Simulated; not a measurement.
# Pd4As4Se4, PBE: a self-consistent calculation at fixed positions

Program: an electronic-structure code (development build), plane waves with its own PAW datasets. The cell is strained, with displaced atoms. It was generated, and needn't be a real material.

## Input

Lengths are in Å, energies in eV and positions fractional. Keys for the starting density, mixing and convergence are left out.

```yaml
crystal:
  lattice:
    - [6.136033, -0.032565, -0.017138]
    - [-0.032565, 6.04819, -0.00485]
    - [-0.017138, -0.00485, 6.085033]
  atoms:
    - { symbol: Pd, position: [0.023579, 0.011938, 0.980399] }
    - { symbol: Pd, position: [0.472129, 0.992887, 0.536095] }
    - { symbol: Pd, position: [0.449924, 0.517183, 0.029342] }
    - { symbol: Pd, position: [0.997414, 0.497501, 0.513338] }
    - { symbol: As, position: [0.629606, 0.594128, 0.61711] }
    - { symbol: As, position: [0.850939, 0.366984, 0.079804] }
    - { symbol: As, position: [0.107183, 0.895654, 0.399295] }
    - { symbol: As, position: [0.376158, 0.076775, 0.927024] }
    - { symbol: Se, position: [0.349293, 0.344382, 0.387578] }
    - { symbol: Se, position: [0.092941, 0.639076, 0.890034] }
    - { symbol: Se, position: [0.871644, 0.115138, 0.636866] }
    - { symbol: Se, position: [0.591164, 0.907822, 0.094634] }
kpoints:
  mp_grid: { grid: [3, 3, 3], shift: [0.0, 0.5, 0.0] }
magnetization:
  spin_polarized: false
scf:
  occupations: { method: fermi_dirac }
  lower_state_search: "off"
hamiltonian:
  pseudopotentials: { kind: paw }
  xc: pbe
basis:
  ecutwfc: 420
```

## Result

- Free energy: -69192.4106 eV per cell, -5766.0342 eV per atom (its zero depends on the PAW datasets)
- Energy extrapolated to zero smearing: -69192.3257 eV per cell
- Valence electrons: 196
- k-points at the start of the run: 14
- Spin: not polarised

Electrons near each atom are the smooth valence density's integral over a sphere (radii in Å: Pd 1.40, As 1.40, Se 1.40). The spheres may overlap, only waves up to 11 Å⁻¹ are summed, and the values aren't ionic charges.

| Atom | Electrons |
|---|---|
| Pd 1 | 17.76 |
| Pd 2 | 17.45 |
| Pd 3 | 17.38 |
| Pd 4 | 17.47 |
| As 5 | 13.91 |
| As 6 | 13.94 |
| As 7 | 14.02 |
| As 8 | 14.89 |
| Se 9 | 15.13 |
| Se 10 | 15.24 |
| Se 11 | 15.18 |
| Se 12 | 15.57 |

Long-wave Fourier components of the smooth valence density, as its integral over the cell times exp(-iG·r), in electrons:

| h k l | d, Å | Re | Im |
|---|---|---|---|
| 1 0 0 | 6.136 | 1.92 | -8.57 |
| 0 0 1 | 6.085 | 5.73 | 7.18 |
| 0 1 0 | 6.048 | 7.84 | -2.06 |
| 1 0 -1 | 4.333 | 3.75 | -10.2 |
| 1 -1 0 | 4.330 | -6.40 | -3.35 |
| 1 0 1 | 4.308 | -10.9 | 7.04 |
| 0 1 -1 | 4.293 | 8.96 | 0.28 |
| 0 1 1 | 4.286 | -0.08 | 6.99 |
| 1 1 0 | 4.284 | -1.45 | -5.16 |
| 1 -1 -1 | 3.533 | 5.39 | 12.0 |
| 1 -1 1 | 3.524 | 5.18 | -2.12 |
| 1 1 -1 | 3.512 | 13.3 | -3.02 |
| 1 1 1 | 3.495 | 20.9 | 0.48 |
| 2 0 0 | 3.068 | 47.6 | 9.08 |

This state isn't known to be the ground state.
